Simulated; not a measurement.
# Bi2Te6Ge2Si, PBE with spin-orbit coupling: a self-consistent calculation at fixed positions

Program: an electronic-structure code (development build), plane waves with its own PAW datasets. The cell is a crystal's, with a point defect. It was generated, and needn't be a real material.

## Input

Lengths are in Å, energies in eV and positions fractional. Keys for the starting density, mixing and convergence are left out.

```yaml
crystal:
  lattice:
    - [2.169528, 3.810536, -0.099357]
    - [-2.061404, 3.74811, -0.02274]
    - [-0.406082, -2.860015, 20.772535]
  atoms:
    - { symbol: Bi, position: [0.949657, 0.009957, 0.003518] }
    - { symbol: Te, position: [0.070258, 0.141793, 0.253833] }
    - { symbol: Te, position: [0.339604, 0.331327, 0.068237] }
    - { symbol: Te, position: [0.685316, 0.643678, 0.913057] }
    - { symbol: Bi, position: [0.288918, 0.262798, 0.840594] }
    - { symbol: Te, position: [0.881167, 0.891279, 0.722505] }
    - { symbol: Te, position: [0.846057, 0.850216, 0.430762] }
    - { symbol: Ge, position: [0.724351, 0.777828, 0.173693] }
    - { symbol: Si, position: [0.440369, 0.394297, 0.351609] }
    - { symbol: Te, position: [0.204727, 0.232317, 0.547771] }
    - { symbol: Ge, position: [0.614769, 0.512525, 0.656254] }
kpoints:
  mp_grid: { grid: [5, 5, 1], shift: [0.5, 0.0, 0.5] }
magnetization:
  noncollinear: true
  spin_orbit: true
scf:
  occupations: { method: cold, width: 0.0304 }
hamiltonian:
  pseudopotentials: { kind: paw_fr }
  xc: pbe
basis:
  ecutwfc: 420
```

## Result

- Free energy: -75995.4987 eV per cell, -6908.6817 eV per atom (its zero depends on the PAW datasets)
- Energy extrapolated to zero smearing: -75995.4990 eV per cell
- Valence electrons: 158
- k-points at the start of the run: 13
- Spin: spinor wavefunctions, with every site's spin moment under 0.01 μB

Electrons near each atom are the smooth valence density's integral over a sphere (radii in Å: Bi 1.40, Te 1.40, Ge 1.40, Si 1.40). The spheres may overlap, only waves up to 11 Å⁻¹ are summed, and the values aren't ionic charges.

| Atom | Electrons |
|---|---|
| Bi 1 | 13.04 |
| Te 2 | 13.99 |
| Te 3 | 14.21 |
| Te 4 | 14.28 |
| Bi 5 | 12.91 |
| Te 6 | 14.12 |
| Te 7 | 13.97 |
| Ge 8 | 12.52 |
| Si 9 | 2.85 |
| Te 10 | 13.90 |
| Ge 11 | 12.61 |

Long-wave Fourier components of the smooth valence density, as its integral over the cell times exp(-iG·r), in electrons:

| h k l | d, Å | Re | Im |
|---|---|---|---|
| 0 0 1 | 20.714 | 14.4 | 7.62 |
| 0 0 2 | 10.357 | 4.03 | -7.27 |
| 0 0 3 | 6.905 | 1.36 | 3.88 |
| 0 0 4 | 5.178 | 5.58 | 13.8 |
| 0 0 5 | 4.143 | -2.77 | -18.9 |
| 1 1 -1 | 3.777 | 0.01 | -2.88 |
| 1 1 0 | 3.735 | -22.4 | 5.72 |
| 1 0 -1 | 3.728 | -3.56 | 9.70 |
| 1 0 0 | 3.717 | 12.6 | 12.7 |
| 1 1 -2 | 3.697 | -3.38 | 13.1 |
| 0 1 0 | 3.643 | 9.50 | -4.23 |
| 1 0 -2 | 3.623 | -0.42 | -14.4 |
| 0 1 -1 | 3.614 | -1.72 | 11.6 |
| 1 0 1 | 3.593 | -9.99 | -9.35 |

This state isn't known to be the ground state.
